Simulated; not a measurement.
# K2SiSe6, r2SCAN: a self-consistent calculation at fixed positions

Program: an electronic-structure code (development build), plane waves with its own PAW datasets. The cell is a known structure type with other elements put in, at an estimated volume. It was generated, and needn't be a real material.

## Input

Lengths are in Å, energies in eV and positions fractional. Keys for the starting density, mixing and convergence are left out.

```yaml
crystal:
  lattice:
    - [0.0, 4.749016, 4.749016]
    - [4.749016, 0.0, 4.749016]
    - [4.749016, 4.749016, 0.0]
  atoms:
    - { symbol: K, position: [0.25, 0.25, 0.25] }
    - { symbol: K, position: [0.75, 0.75, 0.75] }
    - { symbol: Si, position: [0.0, 0.0, 0.0] }
    - { symbol: Se, position: [0.794, 0.206, 0.206] }
    - { symbol: Se, position: [0.206, 0.794, 0.206] }
    - { symbol: Se, position: [0.206, 0.794, 0.794] }
    - { symbol: Se, position: [0.794, 0.206, 0.794] }
    - { symbol: Se, position: [0.206, 0.206, 0.794] }
    - { symbol: Se, position: [0.794, 0.794, 0.206] }
kpoints:
  mp_grid: { grid: [4, 4, 4], shift: [0.0, 0.0, 0.0] }
magnetization:
  spin_polarized: false
scf:
  occupations: { method: fermi_dirac }
  lower_state_search: "off"
hamiltonian:
  pseudopotentials: { kind: paw }
  xc: r2scan
basis:
  ecutwfc: 500
```

## Result

- Free energy: -36585.7228 eV per cell, -4065.0803 eV per atom (its zero depends on the PAW datasets)
- Energy extrapolated to zero smearing: -36585.7051 eV per cell
- Valence electrons: 118
- k-points at the start of the run: 8
- Spin: not polarised

Electrons near each atom are the smooth valence density's integral over a sphere (radii in Å: K 1.40, Si 1.40, Se 1.40). The spheres may overlap, only waves up to 11 Å⁻¹ are summed, and the values aren't ionic charges.

| Atom | Electrons |
|---|---|
| K 1 | 7.83 |
| K 2 | 7.83 |
| Si 3 | 7.80 |
| Se 4 | 15.40 |
| Se 5 | 15.40 |
| Se 6 | 15.40 |
| Se 7 | 15.40 |
| Se 8 | 15.40 |
| Se 9 | 15.40 |

Long-wave Fourier components of the smooth valence density, as its integral over the cell times exp(-iG·r), in electrons:

| h k l | d, Å | Re | Im |
|---|---|---|---|
| 0 0 1 | 5.484 | 25.8 | 0.00 |
| 0 1 0 | 5.484 | 25.8 | 0.00 |
| 1 0 0 | 5.484 | 25.8 | 0.00 |
| 1 1 1 | 5.484 | 25.8 | 0.00 |
| 0 1 1 | 4.749 | 19.9 | 0.00 |
| 1 0 1 | 4.749 | 19.9 | 0.00 |
| 1 1 0 | 4.749 | 19.9 | 0.00 |
| 0 1 -1 | 3.358 | -3.70 | 0.00 |
| 1 0 -1 | 3.358 | -3.70 | 0.00 |
| 1 1 2 | 3.358 | -3.70 | 0.00 |
| 1 2 1 | 3.358 | -3.70 | 0.00 |
| 1 -1 0 | 3.358 | -3.70 | 0.00 |
| 2 1 1 | 3.358 | -3.70 | 0.00 |
| 0 1 2 | 2.864 | -2.93 | 0.00 |

This state isn't known to be the ground state.
